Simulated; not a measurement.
# N2Nb2Cr2, PBE: a self-consistent calculation at fixed positions

Program: an electronic-structure code (development build), plane waves with its own PAW datasets. The cell is strained, with displaced atoms. It was generated, and needn't be a real material.

## Input

Lengths are in Å, energies in eV and positions fractional. Keys for the starting density, mixing and convergence are left out.

```yaml
crystal:
  lattice:
    - [3.044545, 0.003376, 0.000887]
    - [0.003376, 3.072145, 0.003327]
    - [0.002158, 0.008097, 7.343818]
  atoms:
    - { symbol: "N", position: [0.040129, 0.566104, 0.385718] }
    - { symbol: "N", position: [0.483522, 0.887944, 0.6522] }
    - { symbol: Nb, position: [0.967687, 0.507281, 0.688723] }
    - { symbol: Nb, position: [0.537785, 0.971039, 0.358148] }
    - { symbol: Cr, position: [0.978115, 0.519876, 0.09538] }
    - { symbol: Cr, position: [0.531733, 0.01847, 0.915006] }
kpoints:
  mp_grid: { grid: [6, 6, 3], shift: [0.0, 0.0, 0.5] }
magnetization:
  spin_polarized: false
scf:
  occupations: { method: fermi_dirac }
  lower_state_search: "off"
hamiltonian:
  pseudopotentials: { kind: paw }
  xc: pbe
basis:
  ecutwfc: 420
```

## Result

- Free energy: -16630.7525 eV per cell, -2771.7921 eV per atom (its zero depends on the PAW datasets)
- Energy extrapolated to zero smearing: -16630.6998 eV per cell
- Valence electrons: 64
- k-points at the start of the run: 56
- Spin: not polarised

Electrons near each atom are the smooth valence density's integral over a sphere (radii in Å: N 1.02, Nb 1.40, Cr 1.40). The spheres may overlap, only waves up to 11 Å⁻¹ are summed, and the values aren't ionic charges.

| Atom | Electrons |
|---|---|
| N 1 | 5.15 |
| N 2 | 5.27 |
| Nb 3 | 12.10 |
| Nb 4 | 11.91 |
| Cr 5 | 13.64 |
| Cr 6 | 13.94 |

Long-wave Fourier components of the smooth valence density, as the integral over the cell of the density times exp(-iG·r), in electrons:

| h k l | d, Å | Re | Im |
|---|---|---|---|
| 0 0 1 | 7.344 | 4.23 | 1.74 |
| 0 0 2 | 3.672 | 0.56 | 1.95 |
| 0 1 0 | 3.072 | -0.64 | 5.40 |
| 1 0 0 | 3.045 | 0.06 | 5.05 |
| 0 1 1 | 2.836 | 0.53 | -0.32 |
| 0 1 -1 | 2.832 | -1.32 | -5.82 |
| 1 0 1 | 2.813 | 0.29 | -1.62 |
| 1 0 -1 | 2.812 | 1.30 | 5.60 |
| 0 0 3 | 2.448 | 11.5 | -5.84 |
| 0 1 2 | 2.359 | 3.99 | 16.9 |
| 0 1 -2 | 2.354 | 0.86 | -18.5 |
| 1 0 2 | 2.344 | -2.46 | -16.5 |
| 1 0 -2 | 2.343 | -1.66 | 16.8 |
| 1 1 0 | 2.165 | -25.9 | 1.42 |

This state isn't known to be the ground state. Spin polarisation was switched off, and a magnetic state may lie much lower.
